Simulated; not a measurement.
# Ni4Ce4H4Sn4, PBE: a self-consistent calculation at fixed positions

Program: an electronic-structure code (development build), plane waves with its own PAW datasets. The cell is a crystal's, with a point defect. It was generated, and needn't be a real material.

## Input

Lengths are in Å, energies in eV and positions fractional. Keys for the starting density, mixing and convergence are left out.

```yaml
crystal:
  lattice:
    - [7.090944, 0.104339, -0.089194]
    - [0.121753, 8.510198, 0.199503]
    - [-0.054196, 0.103885, 4.446118]
  atoms:
    - { symbol: Ni, position: [0.777115, 0.906612, 0.24877] }
    - { symbol: Ce, position: [0.194875, 0.107435, 0.734696] }
    - { symbol: Ni, position: [0.722071, 0.401663, 0.72674] }
    - { symbol: Ni, position: [0.281357, 0.604176, 0.239685] }
    - { symbol: H, position: [0.451318, 0.085058, 0.758008] }
    - { symbol: H, position: [0.571669, 0.932035, 0.269266] }
    - { symbol: H, position: [0.055901, 0.580589, 0.261738] }
    - { symbol: H, position: [0.931187, 0.419918, 0.77108] }
    - { symbol: Sn, position: [0.674075, 0.564374, 0.228326] }
    - { symbol: Sn, position: [0.33534, 0.414865, 0.763607] }
    - { symbol: Sn, position: [0.833477, 0.085336, 0.772854] }
    - { symbol: Sn, position: [0.178448, 0.934049, 0.275977] }
    - { symbol: Ce, position: [0.022197, 0.297501, 0.221038] }
    - { symbol: Ni, position: [0.983316, 0.700699, 0.721823] }
    - { symbol: Ce, position: [0.48702, 0.801809, 0.711946] }
    - { symbol: Ce, position: [0.505478, 0.189635, 0.199686] }
kpoints:
  mp_grid: { grid: [3, 2, 4], shift: [0.0, 0.5, 0.0] }
magnetization:
  spin_polarized: false
scf:
  occupations: { method: fermi_dirac }
  lower_state_search: "off"
hamiltonian:
  pseudopotentials: { kind: paw }
  xc: pbe
basis:
  ecutwfc: 420
```

## Result

- Free energy: -73820.7546 eV per cell, -4613.7972 eV per atom (its zero depends on the PAW datasets)
- Energy extrapolated to zero smearing: -73820.3892 eV per cell
- Valence electrons: 180
- k-points at the start of the run: 12
- Spin: not polarised

Electrons near each atom are the smooth valence density's integral over a sphere (radii in Å: Ni 1.38, Ce 1.40, H 0.66, Sn 1.40). The spheres may overlap, only waves up to 11 Å⁻¹ are summed, and the values aren't ionic charges.

| Atom | Electrons |
|---|---|
| Ni 1 | 17.68 |
| Ce 2 | 10.17 |
| Ni 3 | 17.79 |
| Ni 4 | 17.55 |
| H 5 | 0.74 |
| H 6 | 0.75 |
| H 7 | 0.63 |
| H 8 | 0.69 |
| Sn 9 | 12.28 |
| Sn 10 | 12.43 |
| Sn 11 | 12.52 |
| Sn 12 | 12.58 |
| Ce 13 | 9.53 |
| Ni 14 | 16.97 |
| Ce 15 | 9.35 |
| Ce 16 | 9.50 |

Long-wave Fourier components of the smooth valence density, as the integral over the cell of the density times exp(-iG·r), in electrons:

| h k l | d, Å | Re | Im |
|---|---|---|---|
| 0 1 0 | 8.500 | -6.36 | 7.15 |
| 1 0 0 | 7.087 | 6.51 | 7.46 |
| 1 1 0 | 5.525 | 16.1 | 11.1 |
| 1 -1 0 | 5.365 | 9.25 | -2.14 |
| 0 0 1 | 4.441 | -0.56 | 0.04 |
| 0 2 0 | 4.250 | 13.2 | 1.28 |
| 0 1 1 | 4.015 | 16.6 | -16.9 |
| 0 1 -1 | 3.862 | -18.6 | 4.44 |
| 1 0 -1 | 3.808 | 7.36 | -7.94 |
| 1 0 1 | 3.720 | -13.2 | 8.88 |
| 1 2 0 | 3.694 | -27.6 | -0.88 |
| 1 -2 0 | 3.598 | 11.0 | 11.5 |
| 2 0 0 | 3.543 | -32.3 | 4.95 |
| 1 -1 -1 | 3.507 | -20.0 | 12.3 |

This state isn't known to be the ground state. Spin polarisation was switched off, and a magnetic state may lie much lower.
